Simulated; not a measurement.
# Mg2Sb2Sr, r2SCAN: a self-consistent calculation at fixed positions

Program: an electronic-structure code (development build), plane waves with its own PAW datasets. The cell matches entry 7221201 of the Crystallography Open Database, at 1.002 times its volume per atom.

## Input

Lengths are in Å, energies in eV and positions fractional. Keys for the starting density, mixing and convergence are left out.

```yaml
crystal:
  lattice:
    - [4.70368116, 0.0, 0.0]
    - [-2.35184058, 4.07350798, 0.0]
    - [0.0, 0.0, 7.83613266]
  atoms:
    - { symbol: Mg, position: [0.3333, 0.6667, 0.6286] }
    - { symbol: Mg, position: [0.6667, 0.3333, 0.3714] }
    - { symbol: Sb, position: [0.3333, 0.6667, 0.2571] }
    - { symbol: Sb, position: [0.6667, 0.3333, 0.7429] }
    - { symbol: Sr, position: [0.0, 0.0, 0.0] }
kpoints:
  mp_grid: { grid: [5, 5, 3], shift: [0.0, 0.0, 0.5] }
magnetization:
  spin_polarized: false
scf:
  occupations: { method: fermi_dirac, width: 0.0347 }
  lower_state_search: "off"
hamiltonian:
  pseudopotentials: { kind: paw }
  xc: r2scan
basis:
  ecutwfc: 500
```

## Result

- Free energy: -20410.8738 eV per cell, -4082.1748 eV per atom (its zero depends on the PAW datasets)
- Energy extrapolated to zero smearing: -20410.8738 eV per cell
- Valence electrons: 60
- k-points at the start of the run: 24
- Spin: not polarised

Electrons near each atom are the smooth valence density's integral over a sphere (radii in Å: Mg 1.40, Sb 1.40, Sr 1.40). The spheres may overlap, only waves up to 11 Å⁻¹ are summed, and the values aren't ionic charges.

| Atom | Electrons |
|---|---|
| Mg 1 | 8.86 |
| Mg 2 | 8.86 |
| Sb 3 | 13.30 |
| Sb 4 | 13.30 |
| Sr 5 | 7.99 |

Long-wave Fourier components of the smooth valence density, as its integral over the cell times exp(-iG·r), in electrons:

| h k l | d, Å | Re | Im |
|---|---|---|---|
| 0 0 1 | 7.836 | -5.46 | 0.00 |
| 1 0 0 | 4.074 | -12.9 | 0.00 |
| 0 1 0 | 4.074 | -12.9 | 0.00 |
| 1 -1 0 | 4.074 | -12.9 | 0.00 |
| 0 0 2 | 3.918 | -16.4 | 0.00 |
| 1 0 1 | 3.614 | 2.95 | 0.00 |
| 1 0 -1 | 3.614 | 19.6 | 0.00 |
| 0 1 1 | 3.614 | 19.6 | 0.00 |
| 0 1 -1 | 3.614 | 2.95 | 0.00 |
| 1 -1 1 | 3.614 | 19.6 | 0.00 |
| 1 -1 -1 | 3.614 | 2.96 | 0.00 |
| 0 1 2 | 2.824 | 23.6 | 0.00 |
| 0 1 -2 | 2.824 | 2.40 | 0.00 |
| 1 0 2 | 2.824 | 2.40 | 0.00 |

This state isn't known to be the ground state.
